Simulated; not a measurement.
# B4Ag2Sn8, r2SCAN: a self-consistent calculation at fixed positions

Program: an electronic-structure code (development build), plane waves with its own PAW datasets. The cell is a known structure type with other elements put in, at an estimated volume. It was generated, and needn't be a real material.

## Input

Lengths are in Å, energies in eV and positions fractional. Keys for the starting density, mixing and convergence are left out.

```yaml
crystal:
  lattice:
    - [0.0, 6.074816, 0.0]
    - [8.61754, -3.037408, 0.0]
    - [0.414025, 0.0, -6.018957]
  atoms:
    - { symbol: B, position: [0.1994, 0.5962, 0.1999] }
    - { symbol: B, position: [0.6032, 0.4038, 0.3001] }
    - { symbol: B, position: [0.8006, 0.4038, 0.8001] }
    - { symbol: B, position: [0.3968, 0.5962, 0.6999] }
    - { symbol: Ag, position: [0.7786, 0.0, 0.75] }
    - { symbol: Ag, position: [0.2214, 0.0, 0.25] }
    - { symbol: Sn, position: [0.21534, 0.8451, 0.77201] }
    - { symbol: Sn, position: [0.37024, 0.1549, 0.72799] }
    - { symbol: Sn, position: [0.78466, 0.1549, 0.22799] }
    - { symbol: Sn, position: [0.62976, 0.8451, 0.27201] }
    - { symbol: Sn, position: [0.82875, 0.69582, 0.01422] }
    - { symbol: Sn, position: [0.13293, 0.30418, 0.48578] }
    - { symbol: Sn, position: [0.17125, 0.30418, 0.98578] }
    - { symbol: Sn, position: [0.86707, 0.69582, 0.51422] }
kpoints:
  mp_grid: { grid: [3, 2, 3], shift: [0.0, 0.0, 0.0] }
magnetization:
  spin_polarized: false
scf:
  occupations: { method: fermi_dirac, width: 0.0343 }
  lower_state_search: "off"
hamiltonian:
  pseudopotentials: { kind: paw }
  xc: r2scan
basis:
  ecutwfc: 500
```

## Result

- Free energy: -64123.0916 eV per cell, -4580.2208 eV per atom (its zero depends on the PAW datasets)
- Energy extrapolated to zero smearing: -64123.0805 eV per cell
- Valence electrons: 162
- k-points at the start of the run: 10
- Spin: not polarised

Electrons near each atom are the smooth valence density's integral over a sphere (radii in Å: B 1.15, Ag 1.40, Sn 1.40). The spheres may overlap, only waves up to 11 Å⁻¹ are summed, and the values aren't ionic charges.

| Atom | Electrons |
|---|---|
| B 1 | 2.01 |
| B 2 | 2.00 |
| B 3 | 2.01 |
| B 4 | 2.00 |
| Ag 5 | 17.93 |
| Ag 6 | 17.93 |
| Sn 7 | 12.38 |
| Sn 8 | 12.38 |
| Sn 9 | 12.38 |
| Sn 10 | 12.38 |
| Sn 11 | 12.31 |
| Sn 12 | 12.31 |
| Sn 13 | 12.31 |
| Sn 14 | 12.31 |

Long-wave Fourier components of the smooth valence density, as its integral over the cell times exp(-iG·r), in electrons:

| h k l | d, Å | Re | Im |
|---|---|---|---|
| 0 1 0 | 8.597 | 38.8 | 0.00 |
| 1 0 0 | 5.728 | 19.5 | 0.00 |
| 1 -1 0 | 5.728 | 19.5 | 0.00 |
| 0 2 0 | 4.299 | -14.1 | 0.00 |
| 1 0 1 | 4.197 | 3.60 | 0.00 |
| 1 -1 -1 | 4.197 | -3.62 | 0.00 |
| 1 1 0 | 4.169 | -29.9 | 0.00 |
| 1 -2 0 | 4.169 | -29.9 | 0.00 |
| 1 0 -1 | 4.103 | -3.80 | 0.00 |
| 1 -1 1 | 4.103 | 3.78 | 0.00 |
| 1 1 1 | 3.510 | -18.4 | 0.00 |
| 1 -2 -1 | 3.510 | 18.3 | 0.00 |
| 1 1 -1 | 3.350 | 23.7 | 0.00 |
| 1 -2 1 | 3.350 | -23.7 | 0.00 |

This state isn't known to be the ground state.
